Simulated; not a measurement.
# La2Pd2K2O6, PBE: a self-consistent calculation at fixed positions

Program: an electronic-structure code (development build), plane waves with its own PAW datasets. The cell matches entry 4307584 of the Crystallography Open Database, at 0.989 times its volume per atom.

## Input

Lengths are in Å, energies in eV and positions fractional. Keys for the starting density, mixing and convergence are left out.

```yaml
crystal:
  lattice:
    - [0.0, 3.969627, 0.0]
    - [6.687386, -1.984813, 0.0]
    - [1.99967, 0.0, -7.140845]
  atoms:
    - { symbol: La, position: [0.65026, 0.30052, 0.91728] }
    - { symbol: La, position: [0.34974, 0.69948, 0.08272] }
    - { symbol: Pd, position: [0.00608, 0.01216, 0.22541] }
    - { symbol: Pd, position: [0.99392, 0.98784, 0.77459] }
    - { symbol: K, position: [0.35744, 0.71488, 0.5652] }
    - { symbol: K, position: [0.64256, 0.28512, 0.4348] }
    - { symbol: O, position: [0.8345, 0.669, 0.8642] }
    - { symbol: O, position: [0.1655, 0.331, 0.1358] }
    - { symbol: O, position: [0.4941, 0.9882, 0.797] }
    - { symbol: O, position: [0.5059, 0.0118, 0.203] }
    - { symbol: O, position: [0.151, 0.302, 0.7138] }
    - { symbol: O, position: [0.849, 0.698, 0.2862] }
kpoints:
  mp_grid: { grid: [5, 3, 3], shift: [0.0, 0.5, 0.5] }
magnetization:
  spin_polarized: false
scf:
  occupations: { method: fermi_dirac }
  lower_state_search: "off"
hamiltonian:
  pseudopotentials: { kind: paw }
  xc: pbe
basis:
  ecutwfc: 420
```

## Result

- Free energy: -32934.7613 eV per cell, -2744.5634 eV per atom (its zero depends on the PAW datasets)
- Energy extrapolated to zero smearing: -32934.7399 eV per cell
- Valence electrons: 112
- k-points at the start of the run: 23
- Spin: not polarised

Electrons near each atom are the smooth valence density's integral over a sphere (radii in Å: La 1.40, Pd 1.40, K 1.40, O 0.95). The spheres may overlap, only waves up to 11 Å⁻¹ are summed, and the values aren't ionic charges.

| Atom | Electrons |
|---|---|
| La 1 | 8.29 |
| La 2 | 8.29 |
| Pd 3 | 17.68 |
| Pd 4 | 17.68 |
| K 5 | 7.89 |
| K 6 | 7.89 |
| O 7 | 5.64 |
| O 8 | 5.64 |
| O 9 | 5.73 |
| O 10 | 5.73 |
| O 11 | 5.63 |
| O 12 | 5.63 |

Long-wave Fourier components of the smooth valence density, as its integral over the cell times exp(-iG·r), in electrons:

| h k l | d, Å | Re | Im |
|---|---|---|---|
| 0 0 1 | 7.141 | 14.4 | 0.00 |
| 0 1 0 | 6.440 | 25.7 | 0.00 |
| 0 1 1 | 5.590 | 5.52 | 0.00 |
| 0 1 -1 | 4.247 | 3.00 | 0.00 |
| 1 0 0 | 3.793 | 13.7 | 0.00 |
| 1 -1 0 | 3.793 | 13.7 | 0.00 |
| 0 0 2 | 3.570 | -29.9 | 0.00 |
| 0 1 2 | 3.555 | -29.4 | 0.00 |
| 1 -1 -1 | 3.466 | 4.74 | 0.00 |
| 1 0 1 | 3.466 | 4.74 | 0.00 |
| 0 2 1 | 3.286 | 1.94 | 0.00 |
| 1 0 -1 | 3.245 | 3.97 | 0.00 |
| 1 -1 1 | 3.245 | 3.97 | 0.00 |
| 0 2 0 | 3.220 | 3.77 | 0.00 |

This state isn't known to be the ground state.
